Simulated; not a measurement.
# Ba4In2P4, r2SCAN with spin-orbit coupling: a self-consistent calculation at fixed positions

Program: an electronic-structure code (development build), plane waves with its own PAW datasets. The cell is a known structure type with other elements put in, at an estimated volume. It was generated, and needn't be a real material.

## Input

Lengths are in Å, energies in eV and positions fractional. Keys for the starting density, mixing and convergence are left out.

```yaml
crystal:
  lattice:
    - [0.0, 0.0, 6.60606]
    - [6.989905, 0.0, 0.0]
    - [3.494953, 6.780912, -3.30303]
  atoms:
    - { symbol: Ba, position: [0.3597, 0.83148, 0.7194] }
    - { symbol: Ba, position: [0.6403, 0.16852, 0.2806] }
    - { symbol: Ba, position: [0.1403, 0.55088, 0.2806] }
    - { symbol: Ba, position: [0.8597, 0.44912, 0.7194] }
    - { symbol: In, position: [0.25, 0.0, 0.0] }
    - { symbol: In, position: [0.75, 0.0, 0.0] }
    - { symbol: P, position: [0.10649, 0.09359, 0.21298] }
    - { symbol: P, position: [0.89351, 0.90641, 0.78702] }
    - { symbol: P, position: [0.39351, 0.30657, 0.78702] }
    - { symbol: P, position: [0.60649, 0.69343, 0.21298] }
kpoints:
  mp_grid: { grid: [3, 3, 3], shift: [0.0, 0.0, 0.5] }
magnetization:
  noncollinear: true
  spin_orbit: true
scf:
  occupations: { method: fermi_dirac, width: 0.0589 }
hamiltonian:
  pseudopotentials: { kind: paw_fr }
  xc: r2scan
basis:
  ecutwfc: 500
```

## Result

- Free energy: -38053.1391 eV per cell, -3805.3139 eV per atom (its zero depends on the PAW datasets)
- Energy extrapolated to zero smearing: -38053.1062 eV per cell
- Valence electrons: 86
- k-points at the start of the run: 27 (the crystal's symmetry wasn't imposed)
- Spin: spinor wavefunctions, with every site's spin moment under 0.01 μB

Electrons near each atom are the smooth valence density's integral over a sphere (radii in Å: Ba 1.40, In 1.40, P 1.39). The spheres may overlap, only waves up to 11 Å⁻¹ are summed, and the values aren't ionic charges.

| Atom | Electrons |
|---|---|
| Ba 1 | 7.36 |
| Ba 2 | 7.36 |
| Ba 3 | 7.36 |
| Ba 4 | 7.36 |
| In 5 | 11.68 |
| In 6 | 11.68 |
| P 7 | 4.47 |
| P 8 | 4.47 |
| P 9 | 4.47 |
| P 10 | 4.47 |

Long-wave Fourier components of the smooth valence density, as its integral over the cell times exp(-iG·r), in electrons:

| h k l | d, Å | Re | Im |
|---|---|---|---|
| 0 0 1 | 6.781 | 20.9 | 0.00 |
| 0 1 1 | 6.213 | 19.5 | 0.00 |
| 0 1 0 | 6.213 | 19.5 | 0.00 |
| 1 1 1 | 3.918 | 7.67 | 0.00 |
| 1 -1 -2 | 3.918 | 7.67 | 0.00 |
| 1 1 -1 | 3.918 | -7.67 | 0.00 |
| 1 -1 0 | 3.918 | -7.67 | 0.00 |
| 0 1 2 | 3.796 | 22.5 | 0.00 |
| 0 1 -1 | 3.796 | 22.5 | 0.00 |
| 0 2 1 | 3.495 | -4.01 | 0.00 |
| 0 0 2 | 3.390 | -7.20 | 0.00 |
| 2 0 -1 | 3.303 | 8.67 | 0.00 |
| 0 2 2 | 3.107 | 16.0 | 0.00 |
| 0 2 0 | 3.107 | 16.0 | 0.00 |

This state isn't known to be the ground state.
